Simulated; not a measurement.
# RhFSbO6, r2SCAN: a self-consistent calculation at fixed positions

Program: an electronic-structure code (development build), plane waves with its own PAW datasets. The cell is a crystal's, with a point defect. It was generated, and needn't be a real material.

## Input

Lengths are in Å, energies in eV and positions fractional. Keys for the starting density, mixing and convergence are left out.

```yaml
crystal:
  lattice:
    - [-3.667132, 3.740922, -0.044397]
    - [3.695366, -0.016163, 3.618188]
    - [3.497603, 3.571395, 0.181599]
  atoms:
    - { symbol: Rh, position: [0.243261, 0.497703, 0.254755] }
    - { symbol: F, position: [0.999297, 0.992093, 0.015361] }
    - { symbol: Sb, position: [0.499293, 0.0013, 0.495021] }
    - { symbol: O, position: [0.735524, 0.008178, 0.267112] }
    - { symbol: O, position: [0.274667, 0.011654, 0.25651] }
    - { symbol: O, position: [0.276749, 0.006638, 0.718916] }
    - { symbol: O, position: [0.729289, 0.996598, 0.727532] }
    - { symbol: O, position: [0.268124, 0.536069, 0.725436] }
    - { symbol: O, position: [0.72912, 0.466322, 0.26684] }
kpoints:
  mp_grid: { grid: [4, 5, 5], shift: [0.0, 0.0, 0.5] }
magnetization:
  spin_polarized: false
scf:
  occupations: { method: fermi_dirac }
  lower_state_search: "off"
hamiltonian:
  pseudopotentials: { kind: paw }
  xc: r2scan
basis:
  ecutwfc: 500
```

## Result

- Free energy: -17099.0753 eV per cell, -1899.8973 eV per atom (its zero depends on the PAW datasets)
- Energy extrapolated to zero smearing: -17098.9584 eV per cell
- Valence electrons: 75
- k-points at the start of the run: 51
- Spin: not polarised

Electrons near each atom are the smooth valence density's integral over a sphere (radii in Å: Rh 1.40, F 0.96, Sb 1.40, O 0.95). The spheres may overlap, only waves up to 11 Å⁻¹ are summed, and the values aren't ionic charges.

| Atom | Electrons |
|---|---|
| Rh 1 | 15.49 |
| F 2 | 6.47 |
| Sb 3 | 18.88 |
| O 4 | 5.81 |
| O 5 | 5.74 |
| O 6 | 5.86 |
| O 7 | 5.77 |
| O 8 | 5.84 |
| O 9 | 5.82 |

Long-wave Fourier components of the smooth valence density, as its integral over the cell times exp(-iG·r), in electrons:

| h k l | d, Å | Re | Im |
|---|---|---|---|
| 1 -1 0 | 4.230 | -8.62 | 12.4 |
| 0 1 1 | 4.209 | -8.62 | 12.3 |
| 1 0 0 | 4.155 | -8.33 | -12.7 |
| 0 0 1 | 3.928 | -8.76 | -13.4 |
| 1 0 1 | 3.651 | 13.7 | -0.30 |
| 1 -1 -1 | 3.574 | 13.7 | -0.69 |
| 0 1 0 | 3.498 | 13.4 | -0.59 |
| 2 -1 0 | 2.618 | 14.4 | 1.04 |
| 1 -2 -1 | 2.585 | 14.2 | 0.17 |
| 1 1 1 | 2.579 | 14.3 | -0.35 |
| 0 1 2 | 2.494 | 13.9 | -1.18 |
| 1 -1 1 | 2.476 | 13.6 | -0.70 |
| 1 0 -1 | 2.422 | 13.4 | 1.12 |
| 2 0 1 | 2.230 | -1.86 | 7.30 |

This state isn't known to be the ground state.
